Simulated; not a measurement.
# Cr2S8Pb2, a composed functional: a self-consistent calculation at fixed positions

Program: an electronic-structure code (development build), plane waves with its own PAW datasets. The cell is a known structure type with other elements put in, then strained and with its atoms displaced. It was generated, and needn't be a real material.

## Input

Lengths are in Å, energies in eV and positions fractional. Keys for the starting density, mixing and convergence are left out.

```yaml
crystal:
  lattice:
    - [5.764508, 3.781337, 0.066549]
    - [5.731448, -3.731792, 0.044007]
    - [0.1506, -0.018152, -6.376092]
  atoms:
    - { symbol: Cr, position: [0.504296, 0.485965, 0.998269] }
    - { symbol: S, position: [0.890008, 0.370328, 0.863472] }
    - { symbol: S, position: [0.618141, 0.112117, 0.152524] }
    - { symbol: S, position: [0.371159, 0.843246, 0.815363] }
    - { symbol: S, position: [0.144345, 0.632589, 0.185889] }
    - { symbol: S, position: [0.659284, 0.601781, 0.300947] }
    - { symbol: S, position: [0.38763, 0.339949, 0.686193] }
    - { symbol: Cr, position: [0.997476, 0.995215, 0.009968] }
    - { symbol: Pb, position: [0.558703, 0.02662, 0.834989] }
    - { symbol: Pb, position: [0.969397, 0.435143, 0.163996] }
    - { symbol: S, position: [0.125903, 0.140204, 0.308709] }
    - { symbol: S, position: [0.85216, 0.877094, 0.703071] }
kpoints:
  mp_grid: { grid: [3, 3, 3], shift: [0.0, 0.0, 0.0] }
magnetization:
  spin_polarized: false
scf:
  occupations: { method: gaussian, width: 0.0321 }
  lower_state_search: "off"
hamiltonian:
  pseudopotentials: { kind: paw }
  xc:
    exchange: { pbe: { weight: 1.0, kappa: 1.096, mu: 0.2091 } }
    correlation: { pbe: { weight: 1.0, beta: 0.0483 } }
basis:
  ecutwfc: 420
```

## Result

- Free energy: -37801.7229 eV per cell, -3150.1436 eV per atom (its zero depends on the PAW datasets)
- Energy extrapolated to zero smearing: -37801.7154 eV per cell
- Valence electrons: 104
- k-points at the start of the run: 14
- Spin: not polarised

Electrons near each atom are the smooth valence density's integral over a sphere (radii in Å: Cr 1.40, S 1.32, Pb 1.40). The spheres may overlap, only waves up to 11 Å⁻¹ are summed, and the values aren't ionic charges.

| Atom | Electrons |
|---|---|
| Cr 1 | 13.05 |
| S 2 | 5.60 |
| S 3 | 5.46 |
| S 4 | 5.54 |
| S 5 | 5.54 |
| S 6 | 5.46 |
| S 7 | 5.41 |
| Cr 8 | 13.06 |
| Pb 9 | 13.20 |
| Pb 10 | 13.30 |
| S 11 | 5.60 |
| S 12 | 5.65 |

Long-wave Fourier components of the smooth valence density, as its integral over the cell times exp(-iG·r), in electrons:

| h k l | d, Å | Re | Im |
|---|---|---|---|
| 0 0 1 | 6.377 | 40.3 | -0.95 |
| 1 0 0 | 6.314 | 0.38 | 7.46 |
| 0 1 0 | 6.263 | 0.69 | -7.93 |
| 1 1 0 | 5.747 | 4.20 | 0.66 |
| 0 1 1 | 4.497 | -2.20 | 13.6 |
| 1 0 1 | 4.493 | -0.92 | -14.4 |
| 1 0 -1 | 4.481 | 2.21 | 22.9 |
| 0 1 -1 | 4.441 | 2.58 | -20.6 |
| 1 1 1 | 4.300 | 3.74 | -0.33 |
| 1 1 -1 | 4.240 | 25.0 | 1.41 |
| 1 -1 0 | 3.756 | 3.06 | 2.41 |
| 2 1 0 | 3.426 | -0.73 | -15.3 |
| 1 2 0 | 3.401 | -2.14 | 15.1 |
| 1 -1 -1 | 3.245 | 2.22 | 1.78 |

This state isn't known to be the ground state.
